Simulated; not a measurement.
# AuSn3, PBE0: a self-consistent calculation at fixed positions

Program: an electronic-structure code (development build), plane waves with its own PAW datasets. The system is an isolated atom, molecule or cluster in a periodic box.

## Input

Lengths are in Å, energies in eV and positions fractional. Keys for the starting density, mixing and convergence are left out.

```yaml
crystal:
  lattice:
    - [14.941328, 0.0, 0.0]
    - [0.0, 16.272323, 0.0]
    - [0.0, 0.0, 14.977853]
  atoms:
    - { symbol: Au, position: [0.595720336, 0.366247846, 0.504814596] }
    - { symbol: Sn, position: [0.530907255, 0.52281731, 0.397901035] }
    - { symbol: Sn, position: [0.398873713, 0.633752154, 0.432802284] }
    - { symbol: Sn, position: [0.601126287, 0.535568838, 0.602098965] }
kpoints:
  mp_grid: { grid: [1, 1, 1], shift: [0, 0, 0] }
magnetization:
  spin_polarized: false
scf:
  occupations: { method: cold, width: 0.0309 }
hamiltonian:
  pseudopotentials: { kind: paw }
  xc: pbe0
total_charge: 1
basis:
  ecutwfc: 420
```

## Result

- Free energy: -31221.0927 eV per cell, -7805.2732 eV per atom (its zero depends on the PAW datasets)
- Valence electrons: 60
- k-points at the start of the run: 1
- Spin: not polarised

Electrons near each atom are the smooth valence density's integral over a sphere (radii in Å: Au 1.40, Sn 1.40). The spheres may overlap, only waves up to 11 Å⁻¹ are summed, and the values aren't ionic charges.

| Atom | Electrons |
|---|---|
| Au 1 | 17.60 |
| Sn 2 | 12.06 |
| Sn 3 | 11.97 |
| Sn 4 | 11.85 |

Long-wave Fourier components of the smooth valence density, as its integral over the cell times exp(-iG·r), in electrons:

| h k l | d, Å | Re | Im |
|---|---|---|---|
| 0 1 0 | 16.272 | -47.8 | 1.01 |
| 0 0 1 | 14.978 | -52.1 | -5.05 |
| 1 0 0 | 14.941 | -49.9 | 13.1 |
| 0 1 1 | 11.020 | 44.6 | 4.31 |
| 0 1 -1 | 11.020 | 36.9 | -2.62 |
| 1 1 0 | 11.006 | 51.4 | -12.6 |
| 1 -1 0 | 11.006 | 28.8 | -11.0 |
| 1 0 1 | 10.578 | 36.7 | -6.11 |
| 1 0 -1 | 10.578 | 49.7 | -16.7 |
| 1 1 1 | 8.869 | -43.1 | 2.48 |
| 1 1 -1 | 8.869 | -47.0 | 16.2 |
| 1 -1 1 | 8.869 | -14.9 | 9.52 |
| 1 -1 -1 | 8.869 | -31.5 | 11.9 |
| 0 2 0 | 8.136 | 20.3 | -3.81 |

This state isn't known to be the ground state.
